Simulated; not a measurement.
# Cl4Y4, r2SCAN: a self-consistent calculation at fixed positions

Program: an electronic-structure code (development build), plane waves with its own PAW datasets. The cell is strained, with displaced atoms. It was generated, and needn't be a real material.

## Input

Lengths are in Å, energies in eV and positions fractional. Keys for the starting density, mixing and convergence are left out.

```yaml
crystal:
  lattice:
    - [5.536085, 3.264597, -0.090855]
    - [-1.859795, 3.289596, 0.04413]
    - [-0.157814, -2.159576, 9.30414]
  atoms:
    - { symbol: Cl, position: [0.193729, 0.582375, 0.166471] }
    - { symbol: Cl, position: [0.695566, 0.077042, 0.161295] }
    - { symbol: Cl, position: [0.30408, 0.917662, 0.829231] }
    - { symbol: Cl, position: [0.807984, 0.410092, 0.827289] }
    - { symbol: "Y", position: [0.104348, 0.32569, 0.648131] }
    - { symbol: "Y", position: [0.603554, 0.830429, 0.64974] }
    - { symbol: "Y", position: [0.394145, 0.181518, 0.353576] }
    - { symbol: "Y", position: [0.892893, 0.657792, 0.348421] }
kpoints:
  mp_grid: { grid: [3, 5, 2], shift: [0.5, 0.5, 0.0] }
magnetization:
  spin_polarized: false
scf:
  occupations: { method: fermi_dirac }
  lower_state_search: "off"
hamiltonian:
  pseudopotentials: { kind: paw }
  xc: r2scan
basis:
  ecutwfc: 500
```

## Result

- Free energy: -19786.7395 eV per cell, -2473.3424 eV per atom (its zero depends on the PAW datasets)
- Energy extrapolated to zero smearing: -19786.5553 eV per cell
- Valence electrons: 72
- k-points at the start of the run: 16
- Spin: not polarised

Electrons near each atom are the smooth valence density's integral over a sphere (radii in Å: Cl 1.28, Y 1.40). The spheres may overlap, only waves up to 11 Å⁻¹ are summed, and the values aren't ionic charges.

| Atom | Electrons |
|---|---|
| Cl 1 | 6.27 |
| Cl 2 | 6.26 |
| Cl 3 | 6.28 |
| Cl 4 | 6.29 |
| Y 5 | 8.82 |
| Y 6 | 8.81 |
| Y 7 | 8.80 |
| Y 8 | 8.79 |

Long-wave Fourier components of the smooth valence density, as its integral over the cell times exp(-iG·r), in electrons:

| h k l | d, Å | Re | Im |
|---|---|---|---|
| 0 0 1 | 9.306 | -10.8 | 0.31 |
| 1 0 0 | 6.362 | 0.13 | -0.01 |
| 1 0 -1 | 5.638 | 0.10 | 0.38 |
| 1 0 1 | 4.936 | 0.25 | 0.12 |
| 0 0 2 | 4.653 | -19.2 | -0.58 |
| 1 0 -2 | 4.039 | -0.67 | -0.11 |
| 0 1 0 | 3.719 | -0.49 | -0.62 |
| 0 1 -1 | 3.685 | 0.47 | -0.49 |
| 1 0 2 | 3.525 | -0.17 | -0.20 |
| 0 1 1 | 3.261 | 0.60 | 1.26 |
| 1 1 -1 | 3.259 | -7.11 | 0.18 |
| 1 -1 0 | 3.221 | -8.08 | 0.30 |
| 1 1 0 | 3.200 | -17.7 | -0.28 |
| 0 1 -2 | 3.193 | -0.04 | 0.52 |

This state isn't known to be the ground state.
